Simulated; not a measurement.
# Mg2Cu4O6, PBEsol: a self-consistent calculation at fixed positions

Program: an electronic-structure code (development build), plane waves with its own PAW datasets. The cell is strained, with displaced atoms. It was generated, and needn't be a real material.

## Input

Lengths are in Å, energies in eV and positions fractional. Keys for the starting density, mixing and convergence are left out.

```yaml
crystal:
  lattice:
    - [4.021324, 0.094972, -0.004745]
    - [0.221997, 9.51645, 0.025248]
    - [-0.003784, 0.008614, 3.316981]
  atoms:
    - { symbol: Mg, position: [0.311724, 0.242971, 0.401372] }
    - { symbol: Mg, position: [0.737143, 0.756518, 0.631005] }
    - { symbol: Cu, position: [0.755582, 0.097622, 0.777407] }
    - { symbol: Cu, position: [0.681144, 0.442222, 0.828214] }
    - { symbol: Cu, position: [0.23456, 0.908784, 0.171368] }
    - { symbol: Cu, position: [0.240895, 0.572037, 0.233106] }
    - { symbol: O, position: [0.760454, 0.270937, 0.474949] }
    - { symbol: O, position: [0.209969, 0.759342, 0.514253] }
    - { symbol: O, position: [0.28057, 0.092497, 0.873931] }
    - { symbol: O, position: [0.273365, 0.381639, 0.897353] }
    - { symbol: O, position: [0.751584, 0.909549, 0.141409] }
    - { symbol: O, position: [0.772457, 0.585151, 0.168834] }
kpoints:
  mp_grid: { grid: [5, 2, 5], shift: [0.5, 0.5, 0.0] }
magnetization:
  spin_polarized: false
scf:
  occupations: { method: fermi_dirac }
  lower_state_search: "off"
hamiltonian:
  pseudopotentials: { kind: paw }
  xc: pbesol
basis:
  ecutwfc: 420
```

## Result

- Free energy: -33541.9893 eV per cell, -2795.1658 eV per atom (its zero depends on the PAW datasets)
- Energy extrapolated to zero smearing: -33541.8866 eV per cell
- Valence electrons: 132
- k-points at the start of the run: 25
- Spin: not polarised

Electrons near each atom are the smooth valence density's integral over a sphere (radii in Å: Mg 1.40, Cu 1.40, O 0.95). The spheres may overlap, only waves up to 11 Å⁻¹ are summed, and the values aren't ionic charges.

| Atom | Electrons |
|---|---|
| Mg 1 | 9.81 |
| Mg 2 | 9.42 |
| Cu 3 | 18.80 |
| Cu 4 | 19.36 |
| Cu 5 | 19.11 |
| Cu 6 | 18.80 |
| O 7 | 5.66 |
| O 8 | 5.70 |
| O 9 | 5.62 |
| O 10 | 5.66 |
| O 11 | 5.61 |
| O 12 | 5.68 |

Long-wave Fourier components of the smooth valence density, as its integral over the cell times exp(-iG·r), in electrons:

| h k l | d, Å | Re | Im |
|---|---|---|---|
| 0 1 0 | 9.508 | -2.38 | -0.14 |
| 0 2 0 | 4.754 | 15.6 | 0.04 |
| 1 0 0 | 4.018 | -6.70 | -0.63 |
| 1 1 0 | 3.765 | 19.3 | 7.00 |
| 1 -1 0 | 3.640 | -6.98 | -8.72 |
| 0 0 1 | 3.317 | 10.3 | -0.92 |
| 0 3 0 | 3.170 | -15.4 | 2.47 |
| 1 2 0 | 3.142 | 3.58 | -2.66 |
| 0 1 1 | 3.137 | 23.8 | 3.23 |
| 0 1 -1 | 3.127 | -23.0 | -3.42 |
| 1 -2 0 | 3.000 | -6.58 | 5.04 |
| 0 2 1 | 2.727 | 35.3 | 4.44 |
| 0 2 -1 | 2.713 | 26.5 | 8.95 |
| 1 0 -1 | 2.561 | 43.3 | 5.93 |

This state isn't known to be the ground state.
